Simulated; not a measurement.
# CoO3La, PBE with spin-orbit coupling: a self-consistent calculation at fixed positions

Program: an electronic-structure code (development build), plane waves with its own PAW datasets. The cell is a known structure type with other elements put in, at an estimated volume. It was generated, and needn't be a real material.

## Input

Lengths are in Å, energies in eV and positions fractional. Keys for the starting density, mixing and convergence are left out.

```yaml
crystal:
  lattice:
    - [3.879375, 0.0, 0.0]
    - [0.0, 3.879375, 0.0]
    - [0.0, 0.0, 3.879375]
  atoms:
    - { symbol: Co, position: [0.5, 0.5, 0.5], spin: 3, spin_axis: [0.0, 0.0, 1.0] }
    - { symbol: O, position: [0.5, 0.5, 0.0] }
    - { symbol: O, position: [0.0, 0.5, 0.5] }
    - { symbol: O, position: [0.5, 0.0, 0.5] }
    - { symbol: La, position: [0.0, 0.0, 0.0] }
kpoints:
  mp_grid: { grid: [5, 5, 5], shift: [0.0, 0.0, 0.0] }
magnetization:
  noncollinear: true
  spin_orbit: true
scf:
  occupations: { method: cold, width: 0.2449 }
hamiltonian:
  pseudopotentials: { kind: paw_fr }
  xc: pbe
basis:
  ecutwfc: 420
```

## Result

- Free energy: -13087.5858 eV per cell, -2617.5172 eV per atom (its zero depends on the PAW datasets)
- Energy extrapolated to zero smearing: -13087.5761 eV per cell
- Valence electrons: 46
- k-points at the start of the run: 18
- Spin: spinor wavefunctions
- Total spin moment of the cell: about (0.0, 0.0, 1.1) μB

Electrons near each atom are the smooth valence density's integral over a sphere (radii in Å: Co 1.39, O 0.95, La 1.40). The spheres may overlap, only waves up to 11 Å⁻¹ are summed, and the values aren't ionic charges. The spin moments are the program's own, under a smooth weight round each atom that overlaps its neighbours', so an atom can show some of a neighbour's spin and they needn't add up to the total.

| Atom | Electrons | Spin moment (x, y, z), μB |
|---|---|---|
| Co 1 | 17.64 | 0.00, 0.00, 1.02 |
| O 2 | 5.67 | 0.00, 0.00, 0.10 |
| O 3 | 5.67 | 0.00, 0.00, 0.10 |
| O 4 | 5.67 | 0.00, 0.00, 0.10 |
| La 5 | 8.08 | 0.00, 0.00, 0.00 |

Long-wave Fourier components of the smooth valence density, as its integral over the cell times exp(-iG·r), in electrons:

| h k l | d, Å | Re | Im |
|---|---|---|---|
| 0 0 1 | 3.879 | -13.2 | 0.00 |
| 0 1 0 | 3.879 | -13.2 | 0.00 |
| 1 0 0 | 3.879 | -13.2 | 0.00 |
| 0 1 1 | 2.743 | 11.0 | 0.00 |
| 0 1 -1 | 2.743 | 11.0 | 0.00 |
| 1 0 1 | 2.743 | 11.0 | 0.00 |
| 1 0 -1 | 2.743 | 11.0 | 0.00 |
| 1 1 0 | 2.743 | 11.0 | 0.00 |
| 1 -1 0 | 2.743 | 11.0 | 0.00 |
| 1 1 1 | 2.240 | 2.10 | 0.00 |
| 1 1 -1 | 2.240 | 2.10 | 0.00 |
| 1 -1 1 | 2.240 | 2.10 | 0.00 |
| 1 -1 -1 | 2.240 | 2.10 | 0.00 |
| 0 0 2 | 1.940 | 19.1 | 0.00 |

This state isn't known to be the ground state.
